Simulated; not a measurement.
# HfF6Rb2, r2SCAN: a self-consistent calculation at fixed positions

Program: an electronic-structure code (development build), plane waves with its own PAW datasets. The cell matches entry 1534288 of the Crystallography Open Database, at 0.995 times its volume per atom.

## Input

Lengths are in Å, energies in eV and positions fractional. Keys for the starting density, mixing and convergence are left out.

```yaml
crystal:
  lattice:
    - [6.124648, 0.0, 0.0]
    - [-3.062324, 5.304101, 0.0]
    - [0.0, 0.0, 4.807659]
  atoms:
    - { symbol: Hf, position: [0.0, 0.0, 0.0] }
    - { symbol: F, position: [0.167, 0.833, 0.206] }
    - { symbol: F, position: [0.167, 0.334, 0.206] }
    - { symbol: F, position: [0.666, 0.833, 0.206] }
    - { symbol: F, position: [0.833, 0.167, 0.794] }
    - { symbol: F, position: [0.334, 0.167, 0.794] }
    - { symbol: F, position: [0.833, 0.666, 0.794] }
    - { symbol: Rb, position: [0.3333, 0.6667, 0.691] }
    - { symbol: Rb, position: [0.6667, 0.3333, 0.309] }
kpoints:
  mp_grid: { grid: [4, 4, 4], shift: [0.0, 0.0, 0.0] }
magnetization:
  spin_polarized: false
scf:
  occupations: { method: fermi_dirac, width: 0.05 }
  lower_state_search: "off"
hamiltonian:
  pseudopotentials: { kind: paw }
  xc: r2scan
basis:
  ecutwfc: 500
```

## Result

- Free energy: -27163.1879 eV per cell, -3018.1320 eV per atom (its zero depends on the PAW datasets)
- Energy extrapolated to zero smearing: -27163.1879 eV per cell
- Valence electrons: 86
- k-points at the start of the run: 24
- Spin: not polarised

Electrons near each atom are the smooth valence density's integral over a sphere (radii in Å: Hf 1.40, F 0.96, Rb 1.40). The spheres may overlap, only waves up to 11 Å⁻¹ are summed, and the values aren't ionic charges.

| Atom | Electrons |
|---|---|
| Hf 1 | 24.33 |
| F 2 | 6.75 |
| F 3 | 6.75 |
| F 4 | 6.75 |
| F 5 | 6.75 |
| F 6 | 6.75 |
| F 7 | 6.75 |
| Rb 8 | 7.45 |
| Rb 9 | 7.45 |

Long-wave Fourier components of the smooth valence density, as its integral over the cell times exp(-iG·r), in electrons:

| h k l | d, Å | Re | Im |
|---|---|---|---|
| 0 1 0 | 5.304 | 21.8 | 0.00 |
| 1 0 0 | 5.304 | 21.8 | 0.00 |
| 1 -1 0 | 5.304 | 21.8 | 0.00 |
| 0 0 1 | 4.808 | 27.5 | 0.00 |
| 0 1 1 | 3.562 | 24.3 | 0.00 |
| 0 1 -1 | 3.562 | 20.6 | 0.00 |
| 1 0 1 | 3.562 | 20.6 | 0.00 |
| 1 0 -1 | 3.562 | 24.3 | 0.00 |
| 1 -1 1 | 3.562 | 24.3 | 0.00 |
| 1 -1 -1 | 3.562 | 20.6 | 0.00 |
| 1 1 0 | 3.062 | 14.8 | 0.00 |
| 1 -2 0 | 3.062 | 14.8 | 0.00 |
| 2 -1 0 | 3.062 | 14.8 | 0.00 |
| 0 2 0 | 2.652 | -3.08 | 0.00 |

This state isn't known to be the ground state.
